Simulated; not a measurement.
# In4Pd2Sr2, r2SCAN: a self-consistent calculation at fixed positions

Program: an electronic-structure code (development build), plane waves with its own PAW datasets. The cell is a known structure type with other elements put in, at an estimated volume. It was generated, and needn't be a real material.

## Input

Lengths are in Å, energies in eV and positions fractional. Keys for the starting density, mixing and convergence are left out.

```yaml
crystal:
  lattice:
    - [4.618627, 0.0, 0.0]
    - [2.309313, -5.438918, 0.0]
    - [0.0, 0.0, -7.68867]
  atoms:
    - { symbol: In, position: [0.36418, 0.27164, 0.94871] }
    - { symbol: In, position: [0.63582, 0.72836, 0.44871] }
    - { symbol: In, position: [0.63582, 0.72836, 0.05129] }
    - { symbol: In, position: [0.36418, 0.27164, 0.55129] }
    - { symbol: Pd, position: [0.78843, 0.42314, 0.75] }
    - { symbol: Pd, position: [0.21157, 0.57686, 0.25] }
    - { symbol: Sr, position: [0.07451, 0.85098, 0.75] }
    - { symbol: Sr, position: [0.92549, 0.14902, 0.25] }
kpoints:
  mp_grid: { grid: [4, 4, 3], shift: [0.0, 0.5, 0.5] }
magnetization:
  spin_polarized: false
scf:
  occupations: { method: gaussian, width: 0.0105 }
  lower_state_search: "off"
hamiltonian:
  pseudopotentials: { kind: paw }
  xc: r2scan
basis:
  ecutwfc: 500
```

## Result

- Free energy: -43534.2957 eV per cell, -5441.7870 eV per atom (its zero depends on the PAW datasets)
- Energy extrapolated to zero smearing: -43534.2951 eV per cell
- Valence electrons: 108
- k-points at the start of the run: 12
- Spin: not polarised

Electrons near each atom are the smooth valence density's integral over a sphere (radii in Å: In 1.40, Pd 1.40, Sr 1.40). The spheres may overlap, only waves up to 11 Å⁻¹ are summed, and the values aren't ionic charges.

| Atom | Electrons |
|---|---|
| In 1 | 11.50 |
| In 2 | 11.50 |
| In 3 | 11.50 |
| In 4 | 11.50 |
| Pd 5 | 17.31 |
| Pd 6 | 17.31 |
| Sr 7 | 8.06 |
| Sr 8 | 8.06 |

Long-wave Fourier components of the smooth valence density, as its integral over the cell times exp(-iG·r), in electrons:

| h k l | d, Å | Re | Im |
|---|---|---|---|
| 0 1 0 | 5.439 | -24.8 | 0.00 |
| 0 1 1 | 4.440 | 15.4 | 0.00 |
| 0 1 -1 | 4.440 | -15.4 | 0.00 |
| 1 0 0 | 4.251 | -7.14 | 0.00 |
| 1 1 0 | 4.251 | -7.14 | 0.00 |
| 0 0 2 | 3.844 | -10.2 | 0.00 |
| 1 0 1 | 3.720 | -12.6 | 0.00 |
| 1 0 -1 | 3.720 | 12.6 | 0.00 |
| 1 1 1 | 3.720 | 12.6 | 0.00 |
| 1 1 -1 | 3.720 | -12.6 | 0.00 |
| 0 1 2 | 3.139 | 12.3 | 0.00 |
| 0 1 -2 | 3.139 | 12.3 | 0.00 |
| 1 2 0 | 2.852 | 10.7 | 0.00 |
| 1 -1 0 | 2.852 | 10.7 | 0.00 |

This state isn't known to be the ground state.
